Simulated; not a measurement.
# Ge6Ru6Yb3, PBE: a self-consistent calculation at fixed positions

Program: an electronic-structure code (development build), plane waves with its own PAW datasets. The cell is a slab in vacuum. It was generated, and needn't be a real material.

## Input

Lengths are in Å, energies in eV and positions fractional. Keys for the starting density, mixing and convergence are left out.

```yaml
crystal:
  lattice:
    - [4.237022, 0.0, 0.0]
    - [-0.046372, -4.236497, 0.0]
    - [0.0, 0.0, 27.703242]
  atoms:
    - { symbol: Ge, position: [0.446855, 0.439237, 0.022402] }
    - { symbol: Ge, position: [0.968365, 0.985527, 0.205337] }
    - { symbol: Ge, position: [0.45321, 0.413926, 0.378476] }
    - { symbol: Ge, position: [0.90587, 0.934158, 0.110796] }
    - { symbol: Ge, position: [0.441307, 0.423689, 0.285833] }
    - { symbol: Ge, position: [0.996539, 0.969615, 0.471622] }
    - { symbol: Ru, position: [0.446415, 0.951833, 0.066156] }
    - { symbol: Ru, position: [0.973723, 0.436419, 0.246494] }
    - { symbol: Ru, position: [0.461641, 0.958505, 0.417908] }
    - { symbol: Ru, position: [0.964273, 0.428767, 0.070224] }
    - { symbol: Ru, position: [0.429513, 0.963406, 0.245322] }
    - { symbol: Ru, position: [0.928031, 0.453771, 0.423147] }
    - { symbol: Yb, position: [0.437423, 0.447941, 0.155316] }
    - { symbol: Yb, position: [0.974104, 0.932309, 0.329082] }
    - { symbol: Yb, position: [0.478302, 0.408065, 0.506766] }
kpoints:
  mp_grid: { grid: [4, 4, 1], shift: [0.0, 0.0, 0.0] }
magnetization:
  spin_polarized: false
scf:
  occupations: { method: fermi_dirac }
  lower_state_search: "off"
hamiltonian:
  pseudopotentials: { kind: paw }
  xc: pbe
basis:
  ecutwfc: 420
```

## Result

- Free energy: -102430.6333 eV per cell, -6828.7089 eV per atom (its zero depends on the PAW datasets)
- Energy extrapolated to zero smearing: -102430.3266 eV per cell
- Valence electrons: 252
- k-points at the start of the run: 10
- Spin: not polarised

Electrons near each atom are the smooth valence density's integral over a sphere (radii in Å: Ge 1.40, Ru 1.40, Yb 1.40). The spheres may overlap, only waves up to 11 Å⁻¹ are summed, and the values aren't ionic charges.

| Atom | Electrons |
|---|---|
| Ge 1 | 13.15 |
| Ge 2 | 13.71 |
| Ge 3 | 13.62 |
| Ge 4 | 13.52 |
| Ge 5 | 13.74 |
| Ge 6 | 13.21 |
| Ru 7 | 15.28 |
| Ru 8 | 15.56 |
| Ru 9 | 15.36 |
| Ru 10 | 15.27 |
| Ru 11 | 15.57 |
| Ru 12 | 15.28 |
| Yb 13 | 21.97 |
| Yb 14 | 21.99 |
| Yb 15 | 22.01 |

Long-wave Fourier components of the smooth valence density, as its integral over the cell times exp(-iG·r), in electrons:

| h k l | d, Å | Re | Im |
|---|---|---|---|
| 0 0 1 | 27.703 | -18.5 | -150 |
| 0 0 2 | 13.852 | 13.1 | -3.10 |
| 0 0 3 | 9.234 | -16.9 | -43.8 |
| 0 0 4 | 6.926 | 19.0 | -8.11 |
| 0 0 5 | 5.541 | -18.7 | -38.2 |
| 0 0 6 | 4.617 | -10.3 | -7.65 |
| 1 0 0 | 4.237 | -17.4 | -11.3 |
| 0 1 0 | 4.237 | -12.7 | -20.3 |
| 1 0 1 | 4.188 | -7.05 | -4.54 |
| 1 0 -1 | 4.188 | 5.94 | 1.17 |
| 0 1 1 | 4.188 | -8.66 | 1.54 |
| 0 1 -1 | 4.188 | 3.38 | 8.48 |
| 1 0 2 | 4.051 | -23.0 | 10.2 |
| 1 0 -2 | 4.051 | -20.4 | -6.77 |

This state isn't known to be the ground state.
